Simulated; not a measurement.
# Li2N3O5, PBE: a self-consistent calculation at fixed positions

Program: an electronic-structure code (development build), plane waves with its own PAW datasets. The cell is a crystal's, with a point defect. It was generated, and needn't be a real material.

## Input

Lengths are in Å, energies in eV and positions fractional. Keys for the starting density, mixing and convergence are left out.

```yaml
crystal:
  lattice:
    - [1.945471, -4.38947, -0.004456]
    - [0.021983, 2.63653, -4.01958]
    - [5.886765, 0.008194, -0.0269]
  atoms:
    - { symbol: Li, position: [0.999344, 0.002945, 0.024668] }
    - { symbol: Li, position: [0.001638, 0.51597, 0.506154] }
    - { symbol: "N", position: [0.417715, 0.693911, 0.775613] }
    - { symbol: "N", position: [0.521533, 0.270641, 0.254266] }
    - { symbol: O, position: [0.049218, 0.785466, 0.718263] }
    - { symbol: O, position: [0.488083, 0.242057, 0.763651] }
    - { symbol: O, position: [0.040433, 0.275234, 0.724052] }
    - { symbol: O, position: [0.991615, 0.258581, 0.23736] }
    - { symbol: O, position: [0.497268, 0.76049, 0.238008] }
    - { symbol: "N", position: [0.004319, 0.764822, 0.251797] }
kpoints:
  mp_grid: { grid: [5, 5, 4], shift: [0.0, 0.0, 0.0] }
magnetization:
  spin_polarized: false
scf:
  occupations: { method: fermi_dirac }
  lower_state_search: "off"
hamiltonian:
  pseudopotentials: { kind: paw }
  xc: pbe
basis:
  ecutwfc: 420
```

## Result

- Free energy: -4366.5488 eV per cell, -436.6549 eV per atom (its zero depends on the PAW datasets)
- Energy extrapolated to zero smearing: -4366.3599 eV per cell
- Valence electrons: 51
- k-points at the start of the run: 51
- Spin: not polarised

Electrons near each atom are the smooth valence density's integral over a sphere (radii in Å: Li 1.40, N 1.02, O 0.95). The spheres may overlap, only waves up to 11 Å⁻¹ are summed, and the values aren't ionic charges.

| Atom | Electrons |
|---|---|
| Li 1 | 5.02 |
| Li 2 | 4.81 |
| N 3 | 3.95 |
| N 4 | 3.95 |
| O 5 | 5.21 |
| O 6 | 5.21 |
| O 7 | 5.21 |
| O 8 | 5.24 |
| O 9 | 5.23 |
| N 10 | 4.16 |

Long-wave Fourier components of the smooth valence density, as its integral over the cell times exp(-iG·r), in electrons:

| h k l | d, Å | Re | Im |
|---|---|---|---|
| 0 0 1 | 5.192 | -0.16 | 0.59 |
| 1 -1 0 | 4.026 | -1.15 | 0.90 |
| 1 0 1 | 4.020 | 2.88 | 1.09 |
| 0 1 0 | 4.017 | -0.79 | -1.24 |
| 0 1 1 | 3.686 | 5.65 | -1.29 |
| 1 0 0 | 3.670 | 5.68 | -4.22 |
| 1 -1 1 | 3.656 | 7.74 | 1.29 |
| 1 -1 -1 | 2.854 | 0.07 | 1.32 |
| 1 0 2 | 2.843 | 2.33 | -1.83 |
| 0 1 -1 | 2.833 | 1.98 | 0.58 |
| 0 0 2 | 2.596 | -22.4 | -2.84 |
| 0 1 2 | 2.505 | 0.58 | 0.77 |
| 1 0 -1 | 2.494 | -5.77 | -0.62 |
| 1 -1 2 | 2.484 | 1.62 | -1.49 |

This state isn't known to be the ground state.
